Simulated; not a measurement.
# Al2GaS4, PBE: a self-consistent calculation at fixed positions

Program: an electronic-structure code (development build), plane waves with its own PAW datasets. The cell is a known structure type with other elements put in, at an estimated volume. It was generated, and needn't be a real material.

## Input

Lengths are in Å, energies in eV and positions fractional. Keys for the starting density, mixing and convergence are left out.

```yaml
crystal:
  lattice:
    - [0.0, 5.422465, 0.0]
    - [5.422465, 0.0, 0.0]
    - [2.711232, 2.711232, -5.101373]
  atoms:
    - { symbol: Al, position: [0.75, 0.25, 0.5] }
    - { symbol: Ga, position: [0.0, 0.0, 0.0] }
    - { symbol: S, position: [0.403, 0.413, 0.724] }
    - { symbol: S, position: [0.587, 0.127, 0.276] }
    - { symbol: S, position: [0.873, 0.863, 0.724] }
    - { symbol: S, position: [0.137, 0.597, 0.276] }
    - { symbol: Al, position: [0.5, 0.5, 0.0] }
kpoints:
  mp_grid: { grid: [4, 4, 4], shift: [0.0, 0.0, 0.0] }
magnetization:
  spin_polarized: false
scf:
  occupations: { method: fermi_dirac, width: 0.0831 }
  lower_state_search: "off"
hamiltonian:
  pseudopotentials: { kind: paw }
  xc: pbe
basis:
  ecutwfc: 420
```

## Result

- Free energy: -8471.9103 eV per cell, -1210.2729 eV per atom (its zero depends on the PAW datasets)
- Energy extrapolated to zero smearing: -8471.8715 eV per cell
- Valence electrons: 43
- k-points at the start of the run: 14
- Spin: not polarised

Electrons near each atom are the smooth valence density's integral over a sphere (radii in Å: Al 1.40, Ga 1.40, S 1.32). The spheres may overlap, only waves up to 11 Å⁻¹ are summed, and the values aren't ionic charges.

| Atom | Electrons |
|---|---|
| Al 1 | 2.49 |
| Ga 2 | 11.89 |
| S 3 | 5.44 |
| S 4 | 5.44 |
| S 5 | 5.44 |
| S 6 | 5.44 |
| Al 7 | 2.49 |

Long-wave Fourier components of the smooth valence density, as its integral over the cell times exp(-iG·r), in electrons:

| h k l | d, Å | Re | Im |
|---|---|---|---|
| 0 0 1 | 5.101 | 8.13 | 0.00 |
| 0 1 0 | 4.788 | 8.02 | -1.02 |
| 1 0 0 | 4.788 | 8.02 | 1.02 |
| 0 1 1 | 4.788 | 8.02 | 1.02 |
| 1 0 1 | 4.788 | 8.02 | -1.02 |
| 1 1 1 | 3.834 | 10.3 | 0.00 |
| 1 -1 0 | 3.834 | 10.3 | 0.00 |
| 1 1 0 | 3.065 | 10.1 | 10.8 |
| 1 1 2 | 3.065 | 10.1 | -10.8 |
| 1 -1 1 | 3.065 | 10.1 | 10.8 |
| 1 -1 -1 | 3.065 | 10.1 | -10.8 |
| 0 1 2 | 2.881 | 9.59 | -0.41 |
| 0 1 -1 | 2.881 | 9.59 | 0.41 |
| 1 0 2 | 2.881 | 9.59 | 0.41 |

This state isn't known to be the ground state.
